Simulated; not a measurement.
# Pb2Sb2O4Cl2, a composed functional: a self-consistent calculation at fixed positions

Program: an electronic-structure code (development build), plane waves with its own PAW datasets. The cell matches entry 9010005 of the Crystallography Open Database, at 1.048 times its volume per atom.

## Input

Lengths are in Å, energies in eV and positions fractional. Keys for the starting density, mixing and convergence are left out.

```yaml
crystal:
  lattice:
    - [5.691195, 0.0, 0.0]
    - [2.845598, -6.218872, 0.0]
    - [0.0, 0.0, -5.533755]
  atoms:
    - { symbol: Pb, position: [0.3812, 0.2376, 0.75] }
    - { symbol: Pb, position: [0.6188, 0.7624, 0.25] }
    - { symbol: Sb, position: [0.0795, 0.841, 0.75] }
    - { symbol: Sb, position: [0.9205, 0.159, 0.25] }
    - { symbol: O, position: [0.2183, 0.0, 0.0] }
    - { symbol: O, position: [0.7817, 0.0, 0.5] }
    - { symbol: O, position: [0.7817, 0.0, 0.0] }
    - { symbol: O, position: [0.2183, 0.0, 0.5] }
    - { symbol: Cl, position: [0.7458, 0.5084, 0.75] }
    - { symbol: Cl, position: [0.2542, 0.4916, 0.25] }
kpoints:
  mp_grid: { grid: [4, 3, 3], shift: [0.5, 0.5, 0.0] }
magnetization:
  spin_polarized: false
scf:
  occupations: { method: fermi_dirac }
  lower_state_search: "off"
hamiltonian:
  pseudopotentials: { kind: paw }
  xc: { exchange: pbe, correlation: pbe }
basis:
  ecutwfc: 420
```

## Result

- Free energy: -41213.4162 eV per cell, -4121.3416 eV per atom (its zero depends on the PAW datasets)
- Energy extrapolated to zero smearing: -41213.4162 eV per cell
- Valence electrons: 96
- k-points at the start of the run: 12
- Spin: not polarised

Electrons near each atom are the smooth valence density's integral over a sphere (radii in Å: Pb 1.40, Sb 1.40, O 0.95, Cl 1.28). The spheres may overlap, only waves up to 11 Å⁻¹ are summed, and the values aren't ionic charges.

| Atom | Electrons |
|---|---|
| Pb 1 | 11.75 |
| Pb 2 | 11.75 |
| Sb 3 | 13.19 |
| Sb 4 | 13.19 |
| O 5 | 5.68 |
| O 6 | 5.68 |
| O 7 | 5.68 |
| O 8 | 5.68 |
| Cl 9 | 6.18 |
| Cl 10 | 6.18 |

Long-wave Fourier components of the smooth valence density, as its integral over the cell times exp(-iG·r), in electrons:

| h k l | d, Å | Re | Im |
|---|---|---|---|
| 0 1 0 | 6.219 | 26.1 | 0.00 |
| 1 0 0 | 5.175 | 9.20 | 0.00 |
| 1 1 0 | 5.175 | 9.20 | 0.00 |
| 0 1 1 | 4.134 | 0.39 | 0.00 |
| 0 1 -1 | 4.134 | -0.39 | 0.00 |
| 1 0 1 | 3.780 | 13.1 | 0.00 |
| 1 0 -1 | 3.780 | -13.1 | 0.00 |
| 1 1 1 | 3.780 | -13.1 | 0.00 |
| 1 1 -1 | 3.780 | 13.1 | 0.00 |
| 1 2 0 | 3.351 | 15.8 | 0.00 |
| 1 -1 0 | 3.351 | 15.8 | 0.00 |
| 0 2 0 | 3.109 | 2.91 | 0.00 |
| 1 2 1 | 2.866 | -34.6 | 0.00 |
| 1 2 -1 | 2.866 | 34.6 | 0.00 |

This state isn't known to be the ground state.
